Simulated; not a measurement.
# Cu2O4Ca4Br4S, a composed functional: a self-consistent calculation at fixed positions

Program: an electronic-structure code (development build), plane waves with its own PAW datasets. The cell is a crystal's, with a point defect. It was generated, and needn't be a real material.

## Input

Lengths are in Å, energies in eV and positions fractional. Keys for the starting density, mixing and convergence are left out.

```yaml
crystal:
  lattice:
    - [0.17892, 7.951243, 0.148874]
    - [3.957716, 0.08946, -0.016549]
    - [2.060452, 1.866724, -8.472013]
  atoms:
    - { symbol: Cu, position: [0.994561, 0.039393, 0.998994] }
    - { symbol: Cu, position: [0.483484, 0.979099, 0.993486] }
    - { symbol: O, position: [0.268905, 0.977347, 0.00124] }
    - { symbol: O, position: [0.760575, 0.01621, 0.001649] }
    - { symbol: O, position: [0.991891, 0.515416, 0.004756] }
    - { symbol: O, position: [0.500957, 0.492418, 0.99788] }
    - { symbol: Ca, position: [0.19186, 0.411932, 0.177652] }
    - { symbol: Ca, position: [0.716042, 0.411662, 0.179593] }
    - { symbol: Ca, position: [0.264621, 0.58246, 0.831161] }
    - { symbol: Ca, position: [0.780015, 0.573914, 0.83185] }
    - { symbol: Br, position: [0.090882, 0.175859, 0.66845] }
    - { symbol: Br, position: [0.581833, 0.15016, 0.659795] }
    - { symbol: Br, position: [0.408426, 0.812305, 0.333851] }
    - { symbol: Br, position: [0.914907, 0.793534, 0.332099] }
    - { symbol: S, position: [0.653495, 0.749777, 0.508846] }
kpoints:
  mp_grid: { grid: [3, 5, 2], shift: [0.5, 0.0, 0.5] }
magnetization:
  spin_polarized: false
scf:
  occupations: { method: fermi_dirac }
  lower_state_search: "off"
hamiltonian:
  pseudopotentials: { kind: paw }
  xc:
    exchange: { pbe: { weight: 1.0, kappa: 1.266, mu: 0.1287 } }
    correlation: lyp
basis:
  ecutwfc: 420
```

## Result

- Free energy: -34430.6168 eV per cell, -2295.3745 eV per atom (its zero depends on the PAW datasets)
- Energy extrapolated to zero smearing: -34430.5336 eV per cell
- Valence electrons: 136
- k-points at the start of the run: 15
- Spin: not polarised

Electrons near each atom are the smooth valence density's integral over a sphere (radii in Å: Cu 1.40, O 0.95, Ca 1.40, Br 1.40, S 1.32). The spheres may overlap, only waves up to 11 Å⁻¹ are summed, and the values aren't ionic charges.

| Atom | Electrons |
|---|---|
| Cu 1 | 19.18 |
| Cu 2 | 19.50 |
| O 3 | 5.76 |
| O 4 | 5.66 |
| O 5 | 5.70 |
| O 6 | 5.65 |
| Ca 7 | 8.51 |
| Ca 8 | 8.48 |
| Ca 9 | 8.54 |
| Ca 10 | 8.54 |
| Br 11 | 6.12 |
| Br 12 | 6.24 |
| Br 13 | 6.13 |
| Br 14 | 6.22 |
| S 15 | 5.44 |

Long-wave Fourier components of the smooth valence density, as its integral over the cell times exp(-iG·r), in electrons:

| h k l | d, Å | Re | Im |
|---|---|---|---|
| 0 0 1 | 8.496 | 58.5 | 0.30 |
| 1 0 0 | 7.799 | -1.14 | 3.13 |
| 1 0 1 | 6.388 | 4.37 | -6.09 |
| 1 0 -1 | 5.265 | 3.12 | -3.03 |
| 0 0 2 | 4.248 | 32.9 | 1.61 |
| 1 0 2 | 4.073 | -2.77 | 1.09 |
| 2 0 0 | 3.900 | 13.8 | -0.14 |
| 0 1 1 | 3.860 | 17.5 | -3.28 |
| 0 1 0 | 3.843 | 14.8 | 2.36 |
| 2 0 1 | 3.834 | 21.0 | 8.24 |
| 1 1 1 | 3.582 | 3.57 | -5.53 |
| 1 0 -2 | 3.462 | -3.85 | 3.40 |
| 1 -1 0 | 3.451 | -1.63 | 5.53 |
| 1 1 0 | 3.444 | -3.48 | -8.98 |

This state isn't known to be the ground state.
